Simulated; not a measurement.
# Ho2Sb4Cu2, r2SCAN: a self-consistent calculation at fixed positions

Program: an electronic-structure code (development build), plane waves with its own PAW datasets. The cell is a known structure type with other elements put in, then strained and with its atoms displaced. It was generated, and needn't be a real material.

## Input

Lengths are in Å, energies in eV and positions fractional. Keys for the starting density, mixing and convergence are left out.

```yaml
crystal:
  lattice:
    - [4.354095, -0.033345, -0.016712]
    - [-0.033345, 4.341839, 0.029657]
    - [-0.039223, 0.069604, 10.343403]
  atoms:
    - { symbol: Ho, position: [0.199263, 0.256309, 0.24977] }
    - { symbol: Ho, position: [0.768256, 0.701193, 0.745075] }
    - { symbol: Sb, position: [0.243856, 0.164298, 0.644741] }
    - { symbol: Sb, position: [0.6643, 0.754778, 0.332831] }
    - { symbol: Sb, position: [0.7447, 0.186161, 0.549405] }
    - { symbol: Sb, position: [0.161385, 0.697542, 0.47283] }
    - { symbol: Cu, position: [0.745758, 0.253159, 0.015473] }
    - { symbol: Cu, position: [0.189786, 0.78104, 0.987453] }
kpoints:
  mp_grid: { grid: [4, 4, 2], shift: [0.5, 0.5, 0.5] }
magnetization:
  spin_polarized: false
scf:
  occupations: { method: fermi_dirac, width: 0.0189 }
  lower_state_search: standard
hamiltonian:
  pseudopotentials: { kind: paw }
  xc: r2scan
basis:
  ecutwfc: 500
```

## Result

- Free energy: -61906.9574 eV per cell, -7738.3697 eV per atom (its zero depends on the PAW datasets)
- Energy extrapolated to zero smearing: -61906.9205 eV per cell
- Valence electrons: 140
- k-points at the start of the run: 16
- Spin: not polarised

Electrons near each atom are the smooth valence density's integral over a sphere (radii in Å: Ho 1.40, Sb 1.40, Cu 1.40). The spheres may overlap, only waves up to 11 Å⁻¹ are summed, and the values aren't ionic charges.

| Atom | Electrons |
|---|---|
| Ho 1 | 18.91 |
| Ho 2 | 18.98 |
| Sb 3 | 13.71 |
| Sb 4 | 13.43 |
| Sb 5 | 13.80 |
| Sb 6 | 13.54 |
| Cu 7 | 18.08 |
| Cu 8 | 18.07 |

Long-wave Fourier components of the smooth valence density, as its integral over the cell times exp(-iG·r), in electrons:

| h k l | d, Å | Re | Im |
|---|---|---|---|
| 0 0 1 | 10.342 | -6.95 | 0.46 |
| 0 0 2 | 5.171 | 11.1 | -6.09 |
| 1 0 0 | 4.354 | 13.0 | 2.08 |
| 0 1 0 | 4.341 | 4.15 | 0.85 |
| 1 0 -1 | 4.023 | 19.0 | -0.18 |
| 0 1 1 | 4.022 | -13.5 | 1.11 |
| 1 0 1 | 4.002 | -13.6 | 2.83 |
| 0 1 -1 | 3.984 | 11.2 | -3.17 |
| 0 0 3 | 3.447 | 35.9 | 6.44 |
| 0 1 2 | 3.347 | -22.7 | -8.03 |
| 1 0 -2 | 3.343 | 7.91 | 0.59 |
| 1 0 2 | 3.318 | 4.17 | -3.18 |
| 0 1 -2 | 3.303 | 34.9 | 5.95 |
| 1 -1 0 | 3.098 | -3.29 | -7.74 |

This state isn't known to be the ground state.
